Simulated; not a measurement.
# Cr2F10Ca2, r2SCAN: a self-consistent calculation at fixed positions

Program: an electronic-structure code (development build), plane waves with its own PAW datasets. The cell is disordered. It was generated, and needn't be a real material.

## Input

Lengths are in Å, energies in eV and positions fractional. Keys for the starting density, mixing and convergence are left out.

```yaml
crystal:
  lattice:
    - [6.430668, 0.77305, 0.167693]
    - [-1.029481, 6.210334, 0.841302]
    - [0.130131, -0.35602, 5.342399]
  atoms:
    - { symbol: Cr, position: [0.852251, 0.520599, 0.678976] }
    - { symbol: Cr, position: [0.001926, 0.01583, 0.62237] }
    - { symbol: F, position: [0.795399, 0.171167, 0.966439] }
    - { symbol: F, position: [0.881765, 0.865716, 0.115426] }
    - { symbol: F, position: [0.60327, 0.545334, 0.031536] }
    - { symbol: F, position: [0.885543, 0.53835, 0.136199] }
    - { symbol: Ca, position: [0.265141, 0.656427, 0.312097] }
    - { symbol: Ca, position: [0.36618, 0.17689, 0.012345] }
    - { symbol: F, position: [0.244376, 0.678239, 0.810812] }
    - { symbol: F, position: [0.415032, 0.988284, 0.569124] }
    - { symbol: F, position: [0.688074, 0.685921, 0.312141] }
    - { symbol: F, position: [0.60152, 0.830333, 0.894807] }
    - { symbol: F, position: [0.651019, 0.974928, 0.350781] }
    - { symbol: F, position: [0.011764, 0.295945, 0.271279] }
kpoints:
  mp_grid: { grid: [3, 3, 4], shift: [0.0, 0.5, 0.0] }
magnetization:
  spin_polarized: false
scf:
  occupations: { method: fermi_dirac }
  lower_state_search: "off"
hamiltonian:
  pseudopotentials: { kind: paw }
  xc: r2scan
basis:
  ecutwfc: 500
```

## Result

- Free energy: -18485.3790 eV per cell, -1320.3842 eV per atom (its zero depends on the PAW datasets)
- Energy extrapolated to zero smearing: -18485.0904 eV per cell
- Valence electrons: 118
- k-points at the start of the run: 19
- Spin: not polarised

Electrons near each atom are the smooth valence density's integral over a sphere (radii in Å: Cr 1.40, F 0.96, Ca 1.40). The spheres may overlap, only waves up to 11 Å⁻¹ are summed, and the values aren't ionic charges.

| Atom | Electrons |
|---|---|
| Cr 1 | 12.36 |
| Cr 2 | 12.40 |
| F 3 | 6.58 |
| F 4 | 6.54 |
| F 5 | 6.63 |
| F 6 | 6.60 |
| Ca 7 | 8.17 |
| Ca 8 | 8.13 |
| F 9 | 6.63 |
| F 10 | 6.59 |
| F 11 | 6.58 |
| F 12 | 6.57 |
| F 13 | 6.55 |
| F 14 | 6.61 |

Long-wave Fourier components of the smooth valence density, as its integral over the cell times exp(-iG·r), in electrons:

| h k l | d, Å | Re | Im |
|---|---|---|---|
| 1 0 0 | 6.467 | 9.42 | 20.0 |
| 0 1 0 | 6.332 | 3.07 | 15.7 |
| 0 0 1 | 5.340 | 7.74 | -2.75 |
| 1 -1 0 | 4.627 | -1.96 | 3.48 |
| 1 1 0 | 4.429 | -9.31 | -13.5 |
| 0 1 1 | 4.220 | -8.16 | 2.39 |
| 1 0 1 | 4.211 | -3.74 | 10.6 |
| 1 0 -1 | 4.030 | -13.0 | 4.77 |
| 0 1 -1 | 3.957 | -10.2 | -8.88 |
| 1 1 1 | 3.544 | 5.33 | 15.0 |
| 1 -1 -1 | 3.524 | -5.00 | 3.78 |
| 1 -1 1 | 3.470 | 15.5 | -6.82 |
| 1 1 -1 | 3.288 | -4.97 | -3.34 |
| 2 0 0 | 3.234 | -2.68 | 13.6 |

This state isn't known to be the ground state.
